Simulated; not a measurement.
# FeKS2O7, PBE: a self-consistent calculation at fixed positions

Program: an electronic-structure code (development build), plane waves with its own PAW datasets. The cell is a crystal's, with a point defect. It was generated, and needn't be a real material.

## Input

Lengths are in Å, energies in eV and positions fractional. Keys for the starting density, mixing and convergence are left out.

```yaml
crystal:
  lattice:
    - [4.175282, 2.690166, 0.04591]
    - [4.131119, -2.62044, 0.036848]
    - [0.600172, -0.008034, -7.967092]
  atoms:
    - { symbol: Fe, position: [0.009216, 0.030856, 0.99963] }
    - { symbol: K, position: [0.000207, 0.036311, 0.496217] }
    - { symbol: S, position: [0.35633, 0.374346, 0.790249] }
    - { symbol: S, position: [0.647607, 0.638879, 0.209904] }
    - { symbol: O, position: [0.27213, 0.254722, 0.940192] }
    - { symbol: O, position: [0.778568, 0.772526, 0.059602] }
    - { symbol: O, position: [0.329713, 0.343445, 0.631902] }
    - { symbol: O, position: [0.690933, 0.699252, 0.369257] }
    - { symbol: O, position: [0.691162, 0.255033, 0.821748] }
    - { symbol: O, position: [0.752984, 0.301647, 0.172015] }
    - { symbol: O, position: [0.235775, 0.694799, 0.826003] }
kpoints:
  mp_grid: { grid: [4, 4, 3], shift: [0.5, 0.0, 0.0] }
magnetization:
  spin_polarized: false
scf:
  occupations: { method: fermi_dirac }
  lower_state_search: "off"
hamiltonian:
  pseudopotentials: { kind: paw }
  xc: pbe
basis:
  ecutwfc: 420
```

## Result

- Free energy: -11787.6832 eV per cell, -1071.6076 eV per atom (its zero depends on the PAW datasets)
- Energy extrapolated to zero smearing: -11787.5625 eV per cell
- Valence electrons: 79
- k-points at the start of the run: 24
- Spin: not polarised

Electrons near each atom are the smooth valence density's integral over a sphere (radii in Å: Fe 1.40, K 1.40, S 1.32, O 0.95). The spheres may overlap, only waves up to 11 Å⁻¹ are summed, and the values aren't ionic charges.

| Atom | Electrons |
|---|---|
| Fe 1 | 15.51 |
| K 2 | 7.79 |
| S 3 | 11.25 |
| S 4 | 8.69 |
| O 5 | 6.01 |
| O 6 | 5.77 |
| O 7 | 6.19 |
| O 8 | 6.05 |
| O 9 | 5.86 |
| O 10 | 5.83 |
| O 11 | 5.97 |

Long-wave Fourier components of the smooth valence density, as its integral over the cell times exp(-iG·r), in electrons:

| h k l | d, Å | Re | Im |
|---|---|---|---|
| 0 0 1 | 7.973 | 20.5 | 5.16 |
| 1 0 0 | 4.506 | 9.60 | 4.59 |
| 0 1 0 | 4.437 | 6.77 | -8.45 |
| 1 1 0 | 4.144 | 15.6 | 1.28 |
| 0 0 2 | 3.986 | 10.7 | 4.27 |
| 1 0 1 | 3.979 | 28.4 | -1.24 |
| 0 1 1 | 3.941 | 18.5 | -5.50 |
| 1 0 -1 | 3.869 | -11.9 | 3.56 |
| 0 1 -1 | 3.817 | -3.70 | -1.92 |
| 1 1 1 | 3.779 | -8.66 | 5.96 |
| 1 1 -1 | 3.583 | 23.2 | -4.73 |
| 1 0 2 | 3.035 | 23.8 | -4.30 |
| 0 1 2 | 3.022 | 17.5 | -0.26 |
| 1 1 2 | 2.971 | 4.37 | -1.68 |

This state isn't known to be the ground state.
